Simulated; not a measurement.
# Cu4S8, r2SCAN: a self-consistent calculation at fixed positions

Program: an electronic-structure code (development build), plane waves with its own PAW datasets. The cell is disordered. It was generated, and needn't be a real material.

## Input

Lengths are in Å, energies in eV and positions fractional. Keys for the starting density, mixing and convergence are left out.

```yaml
crystal:
  lattice:
    - [6.097675, 1.062345, -1.301765]
    - [-0.115727, 6.379222, -0.310624]
    - [0.073766, 0.787965, 5.268944]
  atoms:
    - { symbol: Cu, position: [0.575606, 0.757454, 0.167333] }
    - { symbol: Cu, position: [0.97302, 0.831952, 0.016938] }
    - { symbol: Cu, position: [0.101768, 0.176466, 0.271683] }
    - { symbol: Cu, position: [0.264724, 0.067751, 0.80947] }
    - { symbol: S, position: [0.817026, 0.475007, 0.942896] }
    - { symbol: S, position: [0.692412, 0.348857, 0.383398] }
    - { symbol: S, position: [0.005428, 0.512159, 0.570134] }
    - { symbol: S, position: [0.863061, 0.90472, 0.501561] }
    - { symbol: S, position: [0.285542, 0.524313, 0.293909] }
    - { symbol: S, position: [0.659131, 0.16439, 0.80571] }
    - { symbol: S, position: [0.36731, 0.471628, 0.859882] }
    - { symbol: S, position: [0.536843, 0.756438, 0.659596] }
kpoints:
  mp_grid: { grid: [3, 3, 4], shift: [0.0, 0.5, 0.0] }
magnetization:
  spin_polarized: false
scf:
  occupations: { method: fermi_dirac }
  lower_state_search: "off"
hamiltonian:
  pseudopotentials: { kind: paw }
  xc: r2scan
basis:
  ecutwfc: 500
```

## Result

- Free energy: -33761.8316 eV per cell, -2813.4860 eV per atom (its zero depends on the PAW datasets)
- Energy extrapolated to zero smearing: -33761.7268 eV per cell
- Valence electrons: 124
- k-points at the start of the run: 19
- Spin: not polarised

Electrons near each atom are the smooth valence density's integral over a sphere (radii in Å: Cu 1.40, S 1.32). The spheres may overlap, only waves up to 11 Å⁻¹ are summed, and the values aren't ionic charges.

| Atom | Electrons |
|---|---|
| Cu 1 | 18.17 |
| Cu 2 | 18.14 |
| Cu 3 | 18.07 |
| Cu 4 | 18.07 |
| S 5 | 5.21 |
| S 6 | 5.13 |
| S 7 | 5.16 |
| S 8 | 5.11 |
| S 9 | 5.16 |
| S 10 | 5.13 |
| S 11 | 5.13 |
| S 12 | 5.15 |

Long-wave Fourier components of the smooth valence density, as the integral over the cell of the density times exp(-iG·r), in electrons:

| h k l | d, Å | Re | Im |
|---|---|---|---|
| 0 1 0 | 6.252 | 18.1 | 8.85 |
| 1 0 0 | 6.136 | 10.8 | -7.69 |
| 0 0 1 | 5.211 | 22.6 | -10.2 |
| 1 1 0 | 4.836 | -10.2 | -23.2 |
| 1 0 -1 | 4.392 | -5.37 | 6.26 |
| 0 1 1 | 4.285 | 16.9 | 23.8 |
| 1 -1 0 | 4.031 | 32.6 | -1.68 |
| 0 1 -1 | 3.770 | 4.04 | 10.9 |
| 1 0 1 | 3.653 | 11.5 | -6.39 |
| 1 1 -1 | 3.628 | 11.7 | 4.04 |
| 1 -1 -1 | 3.561 | -17.3 | 3.26 |
| 1 1 1 | 3.467 | -11.5 | 1.54 |
| 0 2 0 | 3.126 | -15.1 | -5.38 |
| 2 0 0 | 3.068 | 9.33 | -15.6 |

This state isn't known to be the ground state.
